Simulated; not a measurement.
# Sr2H2Br2, a composed functional: a self-consistent calculation at fixed positions

Program: an electronic-structure code (development build), plane waves with its own PAW datasets. The cell is a known structure type with other elements put in, then strained and with its atoms displaced. It was generated, and needn't be a real material.

## Input

Lengths are in Å, energies in eV and positions fractional. Keys for the starting density, mixing and convergence are left out.

```yaml
crystal:
  lattice:
    - [4.02258, -0.005256, -0.019854]
    - [-0.005256, 4.039971, 0.0037]
    - [-0.038382, 0.007153, 7.871164]
  atoms:
    - { symbol: Sr, position: [0.992789, 0.484497, 0.200896] }
    - { symbol: Sr, position: [0.518986, 0.978258, 0.802499] }
    - { symbol: H, position: [0.024016, 0.99381, 0.990311] }
    - { symbol: H, position: [0.480599, 0.516267, 0.005688] }
    - { symbol: Br, position: [0.996815, 0.5062, 0.701536] }
    - { symbol: Br, position: [0.496016, 0.987711, 0.295382] }
kpoints:
  mp_grid: { grid: [3, 3, 2], shift: [0, 0, 0] }
magnetization:
  spin_polarized: false
scf:
  occupations: { method: fermi_dirac }
hamiltonian:
  pseudopotentials: { kind: paw }
  xc:
    exchange: hjs_pbesol
    correlation: pbesol
    exx: { coeff: 0.214, omega: 0.235 }
basis:
  ecutwfc: 420
```

## Result

The hybrid ran on the mesh above. Its free energy and density were then corrected to a 5×5×3 mesh, by adding the change that a PBEsol run showed between the two meshes.

- Free energy: -12551.8359 eV per cell, -2091.9726 eV per atom (its zero depends on the PAW datasets)
- Valence electrons: 36
- k-points at the start of the run: 10
- Spin: not polarised

Electrons near each atom are the smooth valence density's integral over a sphere (radii in Å: Sr 1.40, H 0.66, Br 1.40). The spheres may overlap, only waves up to 11 Å⁻¹ are summed, and the values aren't ionic charges.

| Atom | Electrons |
|---|---|
| Sr 1 | 8.06 |
| Sr 2 | 8.07 |
| H 3 | 0.63 |
| H 4 | 0.63 |
| Br 5 | 6.20 |
| Br 6 | 6.21 |

Long-wave Fourier components of the smooth valence density, as the integral over the cell of the density times exp(-iG·r), in electrons:

| h k l | d, Å | Re | Im |
|---|---|---|---|
| 0 0 1 | 7.871 | 3.94 | -0.06 |
| 0 1 0 | 4.040 | -0.03 | 0.89 |
| 1 0 0 | 4.022 | 0.03 | 0.75 |
| 0 0 2 | 3.935 | -14.8 | 0.12 |
| 0 1 1 | 3.597 | -0.93 | 3.36 |
| 1 0 -1 | 3.596 | 0.38 | 3.17 |
| 0 1 -1 | 3.591 | 1.29 | -3.21 |
| 1 0 1 | 3.568 | -0.73 | -3.07 |
| 1 -1 0 | 2.854 | -12.2 | 1.32 |
| 1 1 0 | 2.847 | -12.2 | -0.97 |
| 1 0 -2 | 2.827 | 0.05 | 7.09 |
| 0 1 2 | 2.821 | -0.57 | 7.83 |
| 0 1 -2 | 2.817 | 0.71 | -8.35 |
| 1 0 2 | 2.799 | -0.20 | -8.48 |

This state isn't known to be the ground state.
